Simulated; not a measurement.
# F6CrCs2, a composed functional: a self-consistent calculation at fixed positions

Program: an electronic-structure code (development build), plane waves with its own PAW datasets. The cell is a slab in vacuum. It was generated, and needn't be a real material.

## Input

Lengths are in Å, energies in eV and positions fractional. Keys for the starting density, mixing and convergence are left out.

```yaml
crystal:
  lattice:
    - [6.41318, 0.0, 0.0]
    - [3.199152, -5.492192, 0.0]
    - [0.0, 0.0, 19.70369435]
  atoms:
    - { symbol: F, position: [0.037355, 0.030053, 0.54950966] }
    - { symbol: F, position: [0.90673, 0.301002, 0.44756031] }
    - { symbol: F, position: [0.299488, 0.298642, 0.448477] }
    - { symbol: F, position: [0.42239, 0.04613, 0.54899213] }
    - { symbol: F, position: [0.045091, 0.41338, 0.55092868] }
    - { symbol: F, position: [0.281786, 0.911538, 0.44821063] }
    - { symbol: Cr, position: [0.156735, 0.16077, 0.50258607] }
    - { symbol: Cs, position: [0.488181, 0.5047, 0.56860882] }
    - { symbol: Cs, position: [0.837432, 0.828561, 0.43139118] }
kpoints:
  mp_grid: { grid: [3, 4, 1], shift: [0.0, 0.0, 0.0] }
magnetization:
  spin_polarized: false
scf:
  occupations: { method: gaussian, width: 0.0427 }
  lower_state_search: "off"
hamiltonian:
  pseudopotentials: { kind: paw }
  xc: { exchange: rpw86, correlation: pbe }
efield:
  axis: 3
  dipole_correction: true
  amplitude: 0.021
basis:
  ecutwfc: 420
```

## Result

- Free energy: -19749.4146 eV per cell, -2194.3794 eV per atom (its zero depends on the PAW datasets)
- Energy extrapolated to zero smearing: -19749.3882 eV per cell
- Valence electrons: 74
- k-points at the start of the run: 7
- Spin: not polarised

Electrons near each atom are the smooth valence density's integral over a sphere (radii in Å: F 0.96, Cr 1.40, Cs 1.40). The spheres may overlap, only waves up to 11 Å⁻¹ are summed, and the values aren't ionic charges.

| Atom | Electrons |
|---|---|
| F 1 | 6.80 |
| F 2 | 6.74 |
| F 3 | 6.71 |
| F 4 | 6.76 |
| F 5 | 6.79 |
| F 6 | 6.76 |
| Cr 7 | 16.97 |
| Cs 8 | 6.65 |
| Cs 9 | 6.65 |

Long-wave Fourier components of the smooth valence density, as its integral over the cell times exp(-iG·r), in electrons:

| h k l | d, Å | Re | Im |
|---|---|---|---|
| 0 0 1 | 19.704 | -69.5 | -0.09 |
| 0 0 2 | 9.852 | 56.9 | 0.09 |
| 0 0 3 | 6.568 | -39.4 | 0.05 |
| 1 0 0 | 5.542 | 12.7 | -20.8 |
| 1 1 0 | 5.535 | -10.1 | -19.7 |
| 0 1 0 | 5.492 | 11.8 | -20.2 |
| 1 0 1 | 5.335 | -10.9 | 18.1 |
| 1 0 -1 | 5.335 | -14.0 | 22.5 |
| 1 1 1 | 5.329 | 11.1 | 21.3 |
| 1 1 -1 | 5.329 | 8.79 | 17.4 |
| 0 1 1 | 5.290 | -10.3 | 17.9 |
| 0 1 -1 | 5.290 | -13.0 | 21.7 |
| 0 0 4 | 4.926 | 20.8 | -0.35 |
| 1 0 2 | 4.830 | 9.07 | -15.4 |

This state isn't known to be the ground state.
